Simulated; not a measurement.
# Si2CeCo2, r2SCAN: a self-consistent calculation at fixed positions

Program: an electronic-structure code (development build), plane waves with its own PAW datasets. The cell is strained, with displaced atoms. It was generated, and needn't be a real material.

## Input

Lengths are in Å, energies in eV and positions fractional. Keys for the starting density, mixing and convergence are left out.

```yaml
crystal:
  lattice:
    - [0.083489, 3.956143, -0.016897]
    - [4.028352, 0.083489, -0.000498]
    - [2.056535, 2.040681, -4.944557]
  atoms:
    - { symbol: Si, position: [0.344195, 0.36781, 0.227687] }
    - { symbol: Si, position: [0.64466, 0.635672, 0.75279] }
    - { symbol: Ce, position: [0.023648, 0.958058, 0.005396] }
    - { symbol: Co, position: [0.770344, 0.252196, 0.497494] }
    - { symbol: Co, position: [0.214719, 0.760221, 0.517] }
kpoints:
  mp_grid: { grid: [5, 5, 4], shift: [0.5, 0.0, 0.5] }
magnetization:
  spin_polarized: false
scf:
  occupations: { method: cold, width: 0.0122 }
  lower_state_search: standard
hamiltonian:
  pseudopotentials: { kind: paw }
  xc: r2scan
basis:
  ecutwfc: 500
```

## Result

- Free energy: -18133.2153 eV per cell, -3626.6431 eV per atom (its zero depends on the PAW datasets)
- Energy extrapolated to zero smearing: -18133.2153 eV per cell
- Valence electrons: 54
- k-points at the start of the run: 50
- Spin: not polarised

Electrons near each atom are the smooth valence density's integral over a sphere (radii in Å: Si 1.40, Ce 1.40, Co 1.39). The spheres may overlap, only waves up to 11 Å⁻¹ are summed, and the values aren't ionic charges.

| Atom | Electrons |
|---|---|
| Si 1 | 3.82 |
| Si 2 | 3.92 |
| Ce 3 | 9.38 |
| Co 4 | 16.92 |
| Co 5 | 16.94 |

Long-wave Fourier components of the smooth valence density, as its integral over the cell times exp(-iG·r), in electrons:

| h k l | d, Å | Re | Im |
|---|---|---|---|
| 0 0 1 | 4.936 | -21.6 | 1.13 |
| 0 1 0 | 3.728 | 4.33 | 1.66 |
| 0 1 1 | 3.728 | 0.79 | 1.52 |
| 1 0 1 | 3.681 | -0.13 | -1.45 |
| 1 0 0 | 3.659 | 8.86 | -0.79 |
| 1 1 1 | 2.882 | -18.7 | 1.44 |
| 1 -1 0 | 2.764 | -18.5 | -3.49 |
| 0 1 -1 | 2.548 | 4.74 | 0.91 |
| 0 1 2 | 2.548 | 7.17 | 0.27 |
| 1 0 2 | 2.540 | 4.79 | -0.68 |
| 1 0 -1 | 2.519 | -1.41 | -0.90 |
| 1 1 2 | 2.495 | 26.0 | -1.69 |
| 1 1 0 | 2.482 | 25.0 | 0.51 |
| 0 0 2 | 2.468 | 24.0 | -2.37 |

This state isn't known to be the ground state.
